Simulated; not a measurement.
# Hf2Be4, PBE: a self-consistent calculation at fixed positions

Program: an electronic-structure code (development build), plane waves with its own PAW datasets. The cell is a known structure type with other elements put in, then strained and with its atoms displaced. It was generated, and needn't be a real material.

## Input

Lengths are in Å, energies in eV and positions fractional. Keys for the starting density, mixing and convergence are left out.

```yaml
crystal:
  lattice:
    - [-0.005489, 3.458199, 3.457178]
    - [3.459465, -0.00234, 3.454029]
    - [3.458805, 3.454389, -0.00168]
  atoms:
    - { symbol: Hf, position: [0.999172, 0.005121, 0.995043] }
    - { symbol: Hf, position: [0.237589, 0.260941, 0.251447] }
    - { symbol: Be, position: [0.61939, 0.608429, 0.634508] }
    - { symbol: Be, position: [0.123916, 0.612508, 0.63716] }
    - { symbol: Be, position: [0.626239, 0.6332, 0.121202] }
    - { symbol: Be, position: [0.627407, 0.115477, 0.630868] }
kpoints:
  mp_grid: { grid: [5, 5, 5], shift: [0.5, 0.5, 0.5] }
magnetization:
  spin_polarized: false
scf:
  occupations: { method: fermi_dirac, width: 0.0224 }
  lower_state_search: "off"
hamiltonian:
  pseudopotentials: { kind: paw }
  xc: pbe
basis:
  ecutwfc: 420
```

## Result

- Free energy: -31813.9654 eV per cell, -5302.3276 eV per atom (its zero depends on the PAW datasets)
- Energy extrapolated to zero smearing: -31813.9610 eV per cell
- Valence electrons: 60
- k-points at the start of the run: 63
- Spin: not polarised

Electrons near each atom are the smooth valence density's integral over a sphere (radii in Å: Hf 1.40, Be 1.31). The spheres may overlap, only waves up to 11 Å⁻¹ are summed, and the values aren't ionic charges.

| Atom | Electrons |
|---|---|
| Hf 1 | 24.02 |
| Hf 2 | 24.02 |
| Be 3 | 1.91 |
| Be 4 | 1.91 |
| Be 5 | 1.90 |
| Be 6 | 1.91 |

Long-wave Fourier components of the smooth valence density, as its integral over the cell times exp(-iG·r), in electrons:

| h k l | d, Å | Re | Im |
|---|---|---|---|
| 1 0 0 | 3.998 | 20.4 | -18.7 |
| 0 1 0 | 3.994 | 17.4 | -19.5 |
| 0 0 1 | 3.993 | 18.8 | -18.0 |
| 1 1 1 | 3.990 | 18.7 | 19.0 |
| 0 1 1 | 3.462 | 0.11 | 1.46 |
| 1 0 1 | 3.458 | 0.01 | -0.62 |
| 1 1 0 | 3.456 | -0.05 | -0.68 |
| 1 -1 0 | 2.449 | 29.5 | 2.77 |
| 1 0 -1 | 2.448 | 29.6 | 0.92 |
| 2 1 1 | 2.445 | 29.6 | 1.24 |
| 1 2 1 | 2.444 | 29.6 | -1.51 |
| 1 1 2 | 2.444 | 29.6 | 0.37 |
| 0 1 -1 | 2.444 | 29.5 | -1.72 |
| 1 -1 -1 | 2.089 | 10.9 | 12.8 |

This state isn't known to be the ground state.
